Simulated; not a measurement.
# Cd2C2O5, PBEsol: a self-consistent calculation at fixed positions

Program: an electronic-structure code (development build), plane waves with its own PAW datasets. The cell is a crystal's, with a point defect. It was generated, and needn't be a real material.

## Input

Lengths are in Å, energies in eV and positions fractional. Keys for the starting density, mixing and convergence are left out.

```yaml
crystal:
  lattice:
    - [2.01467, -4.626051, -0.040129]
    - [2.023977, -1.899941, -4.219651]
    - [4.302824, 1.940244, 4.232102]
  atoms:
    - { symbol: Cd, position: [0.004848, 0.968465, 0.022117] }
    - { symbol: Cd, position: [0.50758, 0.015284, 0.544565] }
    - { symbol: C, position: [0.730026, 0.499305, 0.762947] }
    - { symbol: C, position: [0.234695, 0.528382, 0.312991] }
    - { symbol: O, position: [0.229412, 0.518731, 0.746202] }
    - { symbol: O, position: [0.776069, 0.982747, 0.704378] }
    - { symbol: O, position: [0.781703, 0.455786, 0.285522] }
    - { symbol: O, position: [0.723247, 0.019875, 0.228428] }
    - { symbol: O, position: [0.256847, 0.975044, 0.241136] }
kpoints:
  mp_grid: { grid: [4, 5, 3], shift: [0.0, 0.5, 0.0] }
magnetization:
  spin_polarized: false
scf:
  occupations: { method: gaussian, width: 0.1853 }
  lower_state_search: "off"
hamiltonian:
  pseudopotentials: { kind: paw }
  xc: pbesol
basis:
  ecutwfc: 420
```

## Result

- Free energy: -19633.6978 eV per cell, -2181.5220 eV per atom (its zero depends on the PAW datasets)
- Energy extrapolated to zero smearing: -19633.6333 eV per cell
- Valence electrons: 78
- k-points at the start of the run: 31
- Spin: not polarised

Electrons near each atom are the smooth valence density's integral over a sphere (radii in Å: Cd 1.40, C 1.06, O 0.95). The spheres may overlap, only waves up to 11 Å⁻¹ are summed, and the values aren't ionic charges.

| Atom | Electrons |
|---|---|
| Cd 1 | 19.91 |
| Cd 2 | 19.78 |
| C 3 | 2.76 |
| C 4 | 2.72 |
| O 5 | 5.54 |
| O 6 | 5.69 |
| O 7 | 5.39 |
| O 8 | 5.52 |
| O 9 | 5.46 |

Long-wave Fourier components of the smooth valence density, as its integral over the cell times exp(-iG·r), in electrons:

| h k l | d, Å | Re | Im |
|---|---|---|---|
| 0 0 1 | 5.636 | -2.35 | -2.95 |
| 1 1 0 | 4.239 | 1.52 | 10.2 |
| 1 0 0 | 4.207 | 1.37 | 5.29 |
| 0 1 -1 | 4.205 | 2.81 | 8.12 |
| 1 1 -1 | 3.909 | 39.6 | 5.87 |
| 0 1 0 | 3.859 | 30.2 | 1.98 |
| 1 0 1 | 3.846 | 28.8 | -7.28 |
| 1 0 -1 | 3.038 | 25.3 | 2.86 |
| 1 1 1 | 3.031 | 16.3 | -6.46 |
| 0 1 -2 | 3.030 | 22.8 | 19.3 |
| 0 0 2 | 2.818 | 0.41 | -11.0 |
| 1 1 -2 | 2.690 | -4.92 | -3.17 |
| 0 1 1 | 2.666 | 0.42 | 0.72 |
| 1 0 2 | 2.657 | 2.56 | 0.40 |

This state isn't known to be the ground state.
